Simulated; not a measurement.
# AlY, a composed functional: a self-consistent calculation at fixed positions

Program: an electronic-structure code (development build), plane waves with its own PAW datasets. The cell is a known structure type with other elements put in, at an estimated volume, with no exact symmetry. It was generated, and needn't be a real material.

## Input

Lengths are in Å, energies in eV and positions fractional. Keys for the starting density, mixing and convergence are left out.

```yaml
crystal:
  lattice:
    - [-0.00386465, 2.64112408, 2.63535156]
    - [2.64334942, -0.00857591, 2.64006182]
    - [2.64842608, 2.650911, -0.01365157]
  atoms:
    - { symbol: Al, position: [0.039017, 0.966734, 0.991839] }
    - { symbol: "Y", position: [0.501054, 0.464868, 0.526818] }
kpoints:
  mp_grid: { grid: [6, 6, 6], shift: [0.5, 0.0, 0.5] }
magnetization:
  spin_polarized: false
scf:
  occupations: { method: fermi_dirac, width: 0.0236 }
  lower_state_search: "off"
hamiltonian:
  pseudopotentials: { kind: paw }
  xc:
    exchange: { pbe: { weight: 1.0, kappa: 0.472, mu: 0.1574 } }
    correlation: pbe
basis:
  ecutwfc: 420
```

## Result

- Free energy: -4329.6385 eV per cell, -2164.8193 eV per atom (its zero depends on the PAW datasets)
- Energy extrapolated to zero smearing: -4329.6361 eV per cell
- Valence electrons: 14
- k-points at the start of the run: 108
- Spin: not polarised

Electrons near each atom are the smooth valence density's integral over a sphere (radii in Å: Al 1.40, Y 1.40). The spheres may overlap, only waves up to 11 Å⁻¹ are summed, and the values aren't ionic charges.

| Atom | Electrons |
|---|---|
| Al 1 | 2.48 |
| Y 2 | 9.35 |

Long-wave Fourier components of the smooth valence density, as its integral over the cell times exp(-iG·r), in electrons:

| h k l | d, Å | Re | Im |
|---|---|---|---|
| 0 0 1 | 3.068 | -4.79 | 0.95 |
| 0 1 0 | 3.060 | -4.74 | -1.07 |
| 1 0 0 | 3.053 | -4.87 | -0.11 |
| 1 1 1 | 3.047 | -4.83 | -0.24 |
| 1 0 1 | 2.650 | 4.60 | -0.82 |
| 0 1 1 | 2.648 | 4.65 | 0.32 |
| 1 1 0 | 2.644 | 4.55 | 0.90 |
| 0 1 -1 | 1.879 | 2.18 | 0.93 |
| 1 0 -1 | 1.874 | 2.33 | 0.45 |
| 1 1 2 | 1.874 | 2.35 | -0.32 |
| 1 -1 0 | 1.873 | 2.31 | -0.50 |
| 1 2 1 | 1.868 | 2.25 | 0.62 |
| 2 1 1 | 1.865 | 2.34 | 0.13 |
| 1 0 2 | 1.601 | -1.65 | 0.56 |

This state isn't known to be the ground state.
